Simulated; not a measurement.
# AgHg2Ti, a composed functional: a self-consistent calculation at fixed positions

Program: an electronic-structure code (development build), plane waves with its own PAW datasets. The cell is disordered. It was generated, and needn't be a real material.

## Input

Lengths are in Å, energies in eV and positions fractional. Keys for the starting density, mixing and convergence are left out.

```yaml
crystal:
  lattice:
    - [3.731495, 0.208978, -0.66545]
    - [-1.047704, 4.715336, -0.146512]
    - [-0.194138, 0.647847, 4.094695]
  atoms:
    - { symbol: Ag, position: [0.349349, 0.955008, 0.076268] }
    - { symbol: Hg, position: [0.931925, 0.477079, 0.007171] }
    - { symbol: Hg, position: [0.909566, 0.788262, 0.479023] }
    - { symbol: Ti, position: [0.380164, 0.342336, 0.540017] }
kpoints:
  mp_grid: { grid: [5, 4, 5], shift: [0.5, 0.0, 0.0] }
magnetization:
  spin_polarized: false
scf:
  occupations: { method: fermi_dirac, width: 0.0286 }
  lower_state_search: "off"
hamiltonian:
  pseudopotentials: { kind: paw }
  xc: { exchange: r2scan, correlation: pbesol }
basis:
  ecutwfc: 500
```

## Result

- Free energy: -37801.6498 eV per cell, -9450.4125 eV per atom (its zero depends on the PAW datasets)
- Energy extrapolated to zero smearing: -37801.6453 eV per cell
- Valence electrons: 71
- k-points at the start of the run: 51
- Spin: not polarised

Electrons near each atom are the smooth valence density's integral over a sphere (radii in Å: Ag 1.40, Hg 1.40, Ti 1.40). The spheres may overlap, only waves up to 11 Å⁻¹ are summed, and the values aren't ionic charges.

| Atom | Electrons |
|---|---|
| Ag 1 | 18.37 |
| Hg 2 | 19.05 |
| Hg 3 | 19.04 |
| Ti 4 | 10.85 |

Long-wave Fourier components of the smooth valence density, as its integral over the cell times exp(-iG·r), in electrons:

| h k l | d, Å | Re | Im |
|---|---|---|---|
| 0 1 0 | 4.749 | -2.18 | 9.97 |
| 0 0 1 | 4.035 | 4.89 | -7.41 |
| 1 0 0 | 3.680 | 10.9 | -3.59 |
| 0 1 1 | 3.246 | 4.08 | -12.0 |
| 1 -1 0 | 3.111 | -5.97 | -22.2 |
| 1 0 -1 | 3.027 | 1.89 | -6.04 |
| 0 1 -1 | 2.929 | -5.19 | 1.51 |
| 1 -1 -1 | 2.798 | -30.3 | -5.63 |
| 1 1 0 | 2.741 | -18.5 | 0.12 |
| 1 0 1 | 2.489 | -2.64 | -4.73 |
| 0 2 0 | 2.375 | 7.11 | 18.3 |
| 1 1 -1 | 2.362 | -2.29 | -30.6 |
| 1 -1 1 | 2.227 | -30.3 | 4.09 |
| 1 1 1 | 2.183 | -10.9 | -24.0 |

This state isn't known to be the ground state.
